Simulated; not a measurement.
# Al2F6, r2SCAN: a self-consistent calculation at fixed positions

Program: an electronic-structure code (development build), plane waves with its own PAW datasets. The cell is strained, with displaced atoms. It was generated, and needn't be a real material.

## Input

Lengths are in Å, energies in eV and positions fractional. Keys for the starting density, mixing and convergence are left out.

```yaml
crystal:
  lattice:
    - [2.488026, -4.450761, -0.030625]
    - [-0.003044, 2.893421, -4.144057]
    - [2.720356, 4.451385, 0.034862]
  atoms:
    - { symbol: Al, position: [0.260361, 0.791007, 0.732556] }
    - { symbol: Al, position: [0.735334, 0.215013, 0.304158] }
    - { symbol: F, position: [0.412901, 0.974085, 0.97005] }
    - { symbol: F, position: [0.014686, 0.402951, 0.981542] }
    - { symbol: F, position: [0.53087, 0.546928, 0.984701] }
    - { symbol: F, position: [0.054411, 0.521783, 0.497267] }
    - { symbol: F, position: [0.464991, 0.05457, 0.490519] }
    - { symbol: F, position: [0.93247, 0.933438, 0.486316] }
kpoints:
  mp_grid: { grid: [4, 4, 4], shift: [0.0, 0.0, 0.0] }
magnetization:
  spin_polarized: false
scf:
  occupations: { method: tetrahedron }
  lower_state_search: "off"
hamiltonian:
  pseudopotentials: { kind: paw }
  xc: r2scan
basis:
  ecutwfc: 500
```

## Result

- Free energy: -5950.3991 eV per cell, -743.7999 eV per atom (its zero depends on the PAW datasets)
- Valence electrons: 48
- k-points at the start of the run: 36
- Spin: not polarised

Electrons near each atom are the smooth valence density's integral over a sphere (radii in Å: Al 1.40, F 0.96). The spheres may overlap, only waves up to 11 Å⁻¹ are summed, and the values aren't ionic charges.

| Atom | Electrons |
|---|---|
| Al 1 | 5.81 |
| Al 2 | 3.44 |
| F 3 | 6.88 |
| F 4 | 6.75 |
| F 5 | 6.80 |
| F 6 | 6.83 |
| F 7 | 6.91 |
| F 8 | 6.86 |

Long-wave Fourier components of the smooth valence density, as the integral over the cell of the density times exp(-iG·r), in electrons:

| h k l | d, Å | Re | Im |
|---|---|---|---|
| 0 0 1 | 4.312 | -0.38 | 1.64 |
| 1 0 0 | 4.181 | 0.18 | -3.60 |
| 0 1 0 | 4.165 | 0.73 | 0.59 |
| 1 -1 -1 | 4.159 | 1.26 | 5.65 |
| 1 0 -1 | 3.668 | -12.1 | -0.70 |
| 1 -1 0 | 3.628 | -10.4 | 0.28 |
| 0 1 1 | 3.624 | -11.0 | -2.45 |
| 0 1 -1 | 2.611 | -8.34 | -1.00 |
| 1 -1 -2 | 2.606 | -7.36 | 1.97 |
| 1 0 1 | 2.603 | -7.84 | -2.38 |
| 1 1 0 | 2.551 | -9.60 | -1.51 |
| 2 -1 -1 | 2.549 | -8.31 | 0.65 |
| 1 -2 -1 | 2.527 | -14.8 | 0.07 |
| 1 0 -2 | 2.242 | -0.25 | -1.42 |

This state isn't known to be the ground state.
